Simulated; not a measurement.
# O6Co2Cs2, a composed functional: a self-consistent calculation at fixed positions

Program: an electronic-structure code (development build), plane waves with its own PAW datasets. The cell is a known structure type with other elements put in, at an estimated volume. It was generated, and needn't be a real material.

## Input

Lengths are in Å, energies in eV and positions fractional. Keys for the starting density, mixing and convergence are left out.

```yaml
crystal:
  lattice:
    - [2.921813, 5.060726, 0.0]
    - [-2.921813, 5.060726, 0.0]
    - [0.0, 0.0, 4.919205]
  atoms:
    - { symbol: O, position: [0.2964, 0.8518, 0.5] }
    - { symbol: O, position: [0.8518, 0.8518, 0.5] }
    - { symbol: O, position: [0.8518, 0.2964, 0.5] }
    - { symbol: Co, position: [0.0, 0.0, 0.25594] }
    - { symbol: Co, position: [0.0, 0.0, 0.74406] }
    - { symbol: Cs, position: [0.3333, 0.3334, 0.5] }
    - { symbol: Cs, position: [0.6667, 0.6666, 0.0] }
    - { symbol: O, position: [0.7036, 0.1482, 0.0] }
    - { symbol: O, position: [0.1482, 0.1482, 0.0] }
    - { symbol: O, position: [0.1482, 0.7036, 0.0] }
kpoints:
  mp_grid: { grid: [4, 4, 4], shift: [0.0, 0.0, 0.0] }
magnetization:
  spin_polarized: false
scf:
  occupations: { method: fermi_dirac }
  lower_state_search: "off"
hamiltonian:
  pseudopotentials: { kind: paw }
  xc: { exchange: rpbe, correlation: pbe }
basis:
  ecutwfc: 420
```

## Result

- Free energy: -25031.8476 eV per cell, -2503.1848 eV per atom (its zero depends on the PAW datasets)
- Energy extrapolated to zero smearing: -25031.6548 eV per cell
- Valence electrons: 88
- k-points at the start of the run: 21
- Spin: not polarised

Electrons near each atom are the smooth valence density's integral over a sphere (radii in Å: O 0.95, Co 1.39, Cs 1.40). The spheres may overlap, only waves up to 11 Å⁻¹ are summed, and the values aren't ionic charges.

| Atom | Electrons |
|---|---|
| O 1 | 5.53 |
| O 2 | 5.53 |
| O 3 | 5.53 |
| Co 4 | 17.67 |
| Co 5 | 17.67 |
| Cs 6 | 6.74 |
| Cs 7 | 6.75 |
| O 8 | 5.51 |
| O 9 | 5.51 |
| O 10 | 5.51 |

Long-wave Fourier components of the smooth valence density, as its integral over the cell times exp(-iG·r), in electrons:

| h k l | d, Å | Re | Im |
|---|---|---|---|
| 0 1 0 | 5.061 | 33.6 | 0.00 |
| 1 0 0 | 5.061 | 33.6 | 0.00 |
| 1 1 0 | 5.061 | 33.6 | 0.00 |
| 0 0 1 | 4.919 | -1.09 | 0.00 |
| 0 1 1 | 3.527 | -1.00 | 0.65 |
| 0 1 -1 | 3.527 | -1.00 | 0.65 |
| 1 0 1 | 3.527 | -1.00 | 0.65 |
| 1 0 -1 | 3.527 | -1.00 | 0.65 |
| 1 1 1 | 3.527 | -1.00 | -0.65 |
| 1 1 -1 | 3.527 | -1.00 | -0.65 |
| 1 2 0 | 2.922 | 22.4 | 0.00 |
| 1 -1 0 | 2.922 | 22.4 | 0.00 |
| 2 1 0 | 2.922 | 22.4 | 0.00 |
| 0 2 0 | 2.530 | 9.66 | 0.00 |

This state isn't known to be the ground state.
